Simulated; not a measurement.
# Pt2F8, BLYP: a self-consistent calculation at fixed positions

Program: an electronic-structure code (development build), plane waves with its own PAW datasets. The cell matches entry 4030430 of the Crystallography Open Database, at 1.039 times its volume per atom.

## Input

Lengths are in Å, energies in eV and positions fractional. Keys for the starting density, mixing and convergence are left out.

```yaml
crystal:
  lattice:
    - [0.0, 4.701094, 2.892358]
    - [0.0, -4.701094, 2.892358]
    - [4.856041, 0.0, -2.892358]
  atoms:
    - { symbol: Pt, position: [0.0, 0.0, 0.0] }
    - { symbol: Pt, position: [0.75, 0.25, 0.5] }
    - { symbol: F, position: [0.2787, 0.0055, 0.3182] }
    - { symbol: F, position: [0.6873, 0.9605, 0.6818] }
    - { symbol: F, position: [0.7105, 0.9373, 0.1818] }
    - { symbol: F, position: [0.7555, 0.5287, 0.8182] }
    - { symbol: F, position: [0.7701, 0.4919, 0.326] }
    - { symbol: F, position: [0.1659, 0.4441, 0.674] }
    - { symbol: F, position: [0.1941, 0.4159, 0.174] }
    - { symbol: F, position: [0.2419, 0.0201, 0.826] }
kpoints:
  mp_grid: { grid: [4, 4, 4], shift: [0.0, 0.0, 0.0] }
magnetization:
  spin_polarized: false
scf:
  occupations: { method: fermi_dirac }
  lower_state_search: "off"
hamiltonian:
  pseudopotentials: { kind: paw }
  xc: blyp
basis:
  ecutwfc: 420
```

## Result

- Free energy: -31575.1403 eV per cell, -3157.5140 eV per atom (its zero depends on the PAW datasets)
- Energy extrapolated to zero smearing: -31575.1391 eV per cell
- Valence electrons: 92
- k-points at the start of the run: 18
- Spin: not polarised

Electrons near each atom are the smooth valence density's integral over a sphere (radii in Å: Pt 1.40, F 0.96). The spheres may overlap, only waves up to 11 Å⁻¹ are summed, and the values aren't ionic charges.

| Atom | Electrons |
|---|---|
| Pt 1 | 17.43 |
| Pt 2 | 17.43 |
| F 3 | 6.68 |
| F 4 | 6.68 |
| F 5 | 6.68 |
| F 6 | 6.68 |
| F 7 | 6.71 |
| F 8 | 6.71 |
| F 9 | 6.71 |
| F 10 | 6.71 |

Long-wave Fourier components of the smooth valence density, as its integral over the cell times exp(-iG·r), in electrons:

| h k l | d, Å | Re | Im |
|---|---|---|---|
| 0 1 0 | 4.394 | 14.0 | -15.1 |
| 0 1 -1 | 4.394 | 15.1 | 14.0 |
| 1 0 0 | 4.394 | 15.1 | 14.0 |
| 1 0 -1 | 4.394 | 14.0 | -15.1 |
| 1 -1 1 | 3.378 | 26.3 | 0.00 |
| 1 -1 -1 | 3.378 | 26.3 | 0.00 |
| 0 1 1 | 2.706 | 9.40 | 9.50 |
| 0 1 -2 | 2.706 | 9.50 | -9.40 |
| 1 0 1 | 2.706 | 9.50 | -9.40 |
| 1 0 -2 | 2.706 | 9.40 | 9.50 |
| 1 -2 0 | 2.651 | 8.84 | -9.01 |
| 1 -2 1 | 2.651 | 9.01 | 8.84 |
| 2 -1 0 | 2.651 | 9.01 | -8.84 |
| 2 -1 -1 | 2.651 | 8.84 | 9.01 |

This state isn't known to be the ground state.
